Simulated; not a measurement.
# VBr2, PBEsol: a self-consistent calculation at fixed positions

Program: an electronic-structure code (development build), plane waves with its own PAW datasets. The cell is a known structure type with other elements put in, at an estimated volume. It was generated, and needn't be a real material.

## Input

Lengths are in Å, energies in eV and positions fractional. Keys for the starting density, mixing and convergence are left out.

```yaml
crystal:
  lattice:
    - [3.83287451, 0.0, 0.0]
    - [-1.91643726, 3.31937198, 0.0]
    - [-1.91643726, 1.10645766, 6.25996474]
  atoms:
    - { symbol: V, position: [0.0, 0.0, 0.0], spin: 2, spin_axis: [1.0, 0.0, 0.0] }
    - { symbol: Br, position: [0.25, 0.75, 0.75] }
    - { symbol: Br, position: [0.75, 0.25, 0.25] }
kpoints:
  mp_grid: { grid: [6, 6, 3], shift: [0.0, 0.0, 0.0] }
magnetization:
  noncollinear: true
  spin_orbit: false
  spin_spiral: { q: [0.5, 0.0, 0.0] }
scf:
  occupations: { method: gaussian, width: 0.0198 }
hamiltonian:
  pseudopotentials: { kind: paw }
  xc: pbesol
basis:
  ecutwfc: 420
```

## Result

- Free energy: -8360.4168 eV per cell, -2786.8056 eV per atom (its zero depends on the PAW datasets)
- Energy extrapolated to zero smearing: -8360.4168 eV per cell
- Valence electrons: 27
- k-points at the start of the run: 56
- Spin: spinor wavefunctions

Electrons near each atom are the smooth valence density's integral over a sphere (radii in Å: V 1.40, Br 1.40). The spheres may overlap, only waves up to 11 Å⁻¹ are summed, and the values aren't ionic charges. The spin moments are the program's own, under a smooth weight round each atom that overlaps its neighbours', so an atom can show some of a neighbour's spin and they needn't add up to the total. Each is in the spiral's frame at its atom.

| Atom | Electrons | Spin moment (x, y, z), μB |
|---|---|---|
| V 1 | 11.79 | 2.34, 0.00, 0.00 |
| Br 2 | 6.08 | 0.00, 0.00, 0.00 |
| Br 3 | 6.08 | 0.00, 0.00, 0.00 |

Long-wave Fourier components of the smooth valence density, as the integral over the cell of the density times exp(-iG·r), in electrons:

| h k l | d, Å | Re | Im |
|---|---|---|---|
| 0 0 1 | 6.260 | 11.4 | 0.00 |
| 1 -1 -1 | 3.269 | 8.79 | 0.00 |
| 0 1 0 | 3.269 | 8.79 | 0.00 |
| 1 0 0 | 3.269 | 8.80 | 0.00 |
| 0 0 2 | 3.130 | 2.47 | 0.00 |
| 0 1 1 | 3.130 | 2.45 | 0.00 |
| 1 0 -1 | 3.130 | 2.46 | 0.00 |
| 1 -1 0 | 3.130 | 2.45 | 0.00 |
| 0 1 -1 | 2.710 | 12.3 | 0.00 |
| 1 0 1 | 2.710 | 12.3 | 0.00 |
| 1 -1 -2 | 2.710 | 12.3 | 0.00 |
| 0 1 2 | 2.487 | 7.16 | 0.00 |
| 1 0 -2 | 2.487 | 7.17 | 0.00 |
| 1 -1 1 | 2.487 | 7.16 | 0.00 |

This state isn't known to be the ground state.
